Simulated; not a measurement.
# BaKZn2S2O2, r2SCAN: a self-consistent calculation at fixed positions

Program: an electronic-structure code (development build), plane waves with its own PAW datasets. The cell is a crystal's, with a point defect. It was generated, and needn't be a real material.

## Input

Lengths are in Å, energies in eV and positions fractional. Keys for the starting density, mixing and convergence are left out.

```yaml
crystal:
  lattice:
    - [3.920675, 0.061895, -0.042752]
    - [1.85993, -6.372873, -0.076401]
    - [0.066013, -0.052375, -6.094207]
  atoms:
    - { symbol: Ba, position: [0.353064, 0.216625, 0.752825] }
    - { symbol: K, position: [0.568323, 0.800338, 0.260817] }
    - { symbol: Zn, position: [0.08169, 0.769081, 0.750061] }
    - { symbol: Zn, position: [0.957838, 0.18367, 0.285284] }
    - { symbol: S, position: [0.705247, 0.593902, 0.741246] }
    - { symbol: S, position: [0.288664, 0.399034, 0.241371] }
    - { symbol: O, position: [0.02539, 0.998497, 0.002373] }
    - { symbol: O, position: [0.999015, 0.012457, 0.490419] }
kpoints:
  mp_grid: { grid: [5, 3, 3], shift: [0.5, 0.0, 0.0] }
magnetization:
  spin_polarized: false
scf:
  occupations: { method: methfessel_paxton, width: 0.0378 }
  lower_state_search: "off"
hamiltonian:
  pseudopotentials: { kind: paw }
  xc: r2scan
basis:
  ecutwfc: 500
```

## Result

- Free energy: -17112.8491 eV per cell, -2139.1061 eV per atom (its zero depends on the PAW datasets)
- Energy extrapolated to zero smearing: -17112.8490 eV per cell
- Valence electrons: 67
- k-points at the start of the run: 23
- Spin: not polarised

Electrons near each atom are the smooth valence density's integral over a sphere (radii in Å: Ba 1.40, K 1.40, Zn 1.40, S 1.32, O 0.95). The spheres may overlap, only waves up to 11 Å⁻¹ are summed, and the values aren't ionic charges.

| Atom | Electrons |
|---|---|
| Ba 1 | 7.38 |
| K 2 | 7.89 |
| Zn 3 | 11.44 |
| Zn 4 | 12.35 |
| S 5 | 5.48 |
| S 6 | 5.32 |
| O 7 | 5.58 |
| O 8 | 5.77 |

Long-wave Fourier components of the smooth valence density, as its integral over the cell times exp(-iG·r), in electrons:

| h k l | d, Å | Re | Im |
|---|---|---|---|
| 0 1 0 | 6.401 | 12.8 | 0.17 |
| 0 0 1 | 6.092 | -2.70 | -0.39 |
| 0 1 1 | 4.452 | -12.4 | -2.42 |
| 0 1 -1 | 4.374 | 10.6 | 5.74 |
| 1 0 0 | 3.781 | 17.0 | -4.30 |
| 1 1 0 | 3.714 | 10.5 | -3.36 |
| 1 0 1 | 3.236 | 4.38 | -0.34 |
| 1 1 1 | 3.209 | -14.6 | 1.54 |
| 0 2 0 | 3.200 | -10.7 | -3.35 |
| 1 0 -1 | 3.189 | -7.58 | -3.27 |
| 1 1 -1 | 3.135 | 12.5 | 1.79 |
| 0 0 2 | 3.046 | -20.8 | 4.28 |
| 1 -1 0 | 2.933 | 13.6 | 2.53 |
| 0 2 1 | 2.854 | 2.34 | 0.51 |

This state isn't known to be the ground state.
